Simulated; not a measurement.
# La2In2Pd4, a composed functional: a self-consistent calculation at fixed positions

Program: an electronic-structure code (development build), plane waves with its own PAW datasets. The cell is strained, with displaced atoms. It was generated, and needn't be a real material.

## Input

Lengths are in Å, energies in eV and positions fractional. Keys for the starting density, mixing and convergence are left out.

```yaml
crystal:
  lattice:
    - [2.228782, 4.161269, 0.008831]
    - [-2.227594, 4.160583, -0.039377]
    - [0.09709, -0.035518, 9.657033]
  atoms:
    - { symbol: La, position: [0.361304, 0.34925, 0.245598] }
    - { symbol: La, position: [0.647641, 0.662576, 0.744712] }
    - { symbol: In, position: [0.008789, 0.999618, 0.033395] }
    - { symbol: In, position: [0.9289, 0.034842, 0.500355] }
    - { symbol: Pd, position: [0.293715, 0.366231, 0.564786] }
    - { symbol: Pd, position: [0.610052, 0.762889, 0.084034] }
    - { symbol: Pd, position: [0.307397, 0.392546, 0.961405] }
    - { symbol: Pd, position: [0.73325, 0.598198, 0.411758] }
kpoints:
  mp_grid: { grid: [3, 3, 1], shift: [0, 0, 0] }
magnetization:
  spin_polarized: false
scf:
  occupations: { method: fermi_dirac, width: 0.0516 }
hamiltonian:
  pseudopotentials: { kind: paw }
  xc:
    exchange: pbe
    correlation: pbe
    exx: { coeff: 0.486, omega: 0.101 }
basis:
  ecutwfc: 420
```

## Result

The hybrid ran on the mesh above. Its free energy and density were then corrected to a 5×5×2 mesh, by adding the change that a PBE run showed between the two meshes.

- Free energy: -51646.6390 eV per cell, -6455.8299 eV per atom (its zero depends on the PAW datasets)
- Valence electrons: 120
- k-points at the start of the run: 5
- Spin: not polarised

Electrons near each atom are the smooth valence density's integral over a sphere (radii in Å: La 1.40, In 1.40, Pd 1.40). The spheres may overlap, only waves up to 11 Å⁻¹ are summed, and the values aren't ionic charges.

| Atom | Electrons |
|---|---|
| La 1 | 8.21 |
| La 2 | 8.02 |
| In 3 | 11.70 |
| In 4 | 11.66 |
| Pd 5 | 17.49 |
| Pd 6 | 17.56 |
| Pd 7 | 17.52 |
| Pd 8 | 17.50 |

Long-wave Fourier components of the smooth valence density, as the integral over the cell of the density times exp(-iG·r), in electrons:

| h k l | d, Å | Re | Im |
|---|---|---|---|
| 0 0 1 | 9.655 | 0.81 | -9.34 |
| 0 0 2 | 4.828 | 43.8 | -8.71 |
| 1 1 0 | 4.161 | -14.1 | 4.97 |
| 1 0 0 | 3.929 | -10.6 | -0.09 |
| 0 1 0 | 3.927 | -18.6 | 1.06 |
| 1 1 -1 | 3.831 | 8.74 | -0.37 |
| 1 1 1 | 3.811 | -8.52 | 3.48 |
| 0 1 -1 | 3.666 | 0.35 | 9.99 |
| 1 0 1 | 3.658 | 2.73 | -7.06 |
| 1 0 -1 | 3.620 | -19.4 | -10.6 |
| 0 1 1 | 3.611 | 16.4 | 5.33 |
| 0 0 3 | 3.218 | 4.57 | -9.42 |
| 1 1 -2 | 3.163 | -1.01 | 7.49 |
| 1 1 2 | 3.140 | 6.61 | 11.4 |

This state isn't known to be the ground state.
